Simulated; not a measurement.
# O7Lu2Ta2La, a composed functional: a self-consistent calculation at fixed positions

Program: an electronic-structure code (development build), plane waves with its own PAW datasets. The cell is a known structure type with other elements put in, then strained and with its atoms displaced. It was generated, and needn't be a real material.

## Input

Lengths are in Å, energies in eV and positions fractional. Keys for the starting density, mixing and convergence are left out.

```yaml
crystal:
  lattice:
    - [0.089982, 4.324482, 0.01354]
    - [4.261022, 0.089982, -0.070814]
    - [2.347702, 2.174306, -10.327976]
  atoms:
    - { symbol: O, position: [0.268975, 0.28663, 0.434305] }
    - { symbol: O, position: [0.743716, 0.700142, 0.580447] }
    - { symbol: O, position: [0.463461, 0.497525, 0.996299] }
    - { symbol: Lu, position: [0.76831, 0.228954, 0.501811] }
    - { symbol: Lu, position: [0.244327, 0.712716, 0.514715] }
    - { symbol: O, position: [0.594389, 0.117977, 0.800861] }
    - { symbol: O, position: [0.094501, 0.592309, 0.811693] }
    - { symbol: O, position: [0.363979, 0.892716, 0.198984] }
    - { symbol: O, position: [0.887955, 0.371233, 0.199485] }
    - { symbol: Ta, position: [0.370118, 0.375384, 0.22038] }
    - { symbol: Ta, position: [0.613562, 0.61454, 0.77376] }
    - { symbol: La, position: [0.969739, 0.013999, 0.007141] }
kpoints:
  mp_grid: { grid: [4, 4, 2], shift: [0.5, 0.0, 0.0] }
magnetization:
  spin_polarized: false
scf:
  occupations: { method: fermi_dirac }
  lower_state_search: "off"
hamiltonian:
  pseudopotentials: { kind: paw }
  xc: { exchange: r2scan, correlation: pbesol }
basis:
  ecutwfc: 500
```

## Result

- Free energy: -59699.1484 eV per cell, -4974.9290 eV per atom (its zero depends on the PAW datasets)
- Energy extrapolated to zero smearing: -59699.0123 eV per cell
- Valence electrons: 129
- k-points at the start of the run: 16
- Spin: not polarised

Electrons near each atom are the smooth valence density's integral over a sphere (radii in Å: O 0.95, Lu 1.40, Ta 1.40, La 1.40). The spheres may overlap, only waves up to 11 Å⁻¹ are summed, and the values aren't ionic charges.

| Atom | Electrons |
|---|---|
| O 1 | 5.80 |
| O 2 | 5.87 |
| O 3 | 5.63 |
| Lu 4 | 23.17 |
| Lu 5 | 23.20 |
| O 6 | 5.67 |
| O 7 | 5.65 |
| O 8 | 5.68 |
| O 9 | 5.66 |
| Ta 10 | 10.98 |
| Ta 11 | 11.10 |
| La 12 | 7.92 |

Long-wave Fourier components of the smooth valence density, as its integral over the cell times exp(-iG·r), in electrons:

| h k l | d, Å | Re | Im |
|---|---|---|---|
| 0 0 1 | 10.295 | -30.8 | 2.60 |
| 0 0 2 | 5.147 | 26.1 | -5.54 |
| 1 0 0 | 4.236 | -8.93 | -1.42 |
| 1 0 1 | 4.223 | -18.3 | -1.95 |
| 0 1 1 | 4.196 | -14.7 | -2.68 |
| 0 1 0 | 4.141 | -16.6 | -2.74 |
| 0 1 2 | 3.673 | 13.9 | -0.82 |
| 1 0 -1 | 3.669 | 10.5 | 0.76 |
| 1 0 2 | 3.645 | 14.2 | -0.80 |
| 0 1 -1 | 3.564 | 17.7 | 1.91 |
| 0 0 3 | 3.432 | -52.1 | 6.14 |
| 1 1 1 | 3.098 | -21.9 | -2.91 |
| 0 1 3 | 3.010 | 1.01 | 0.89 |
| 1 0 -2 | 2.992 | 8.76 | 0.33 |

This state isn't known to be the ground state.
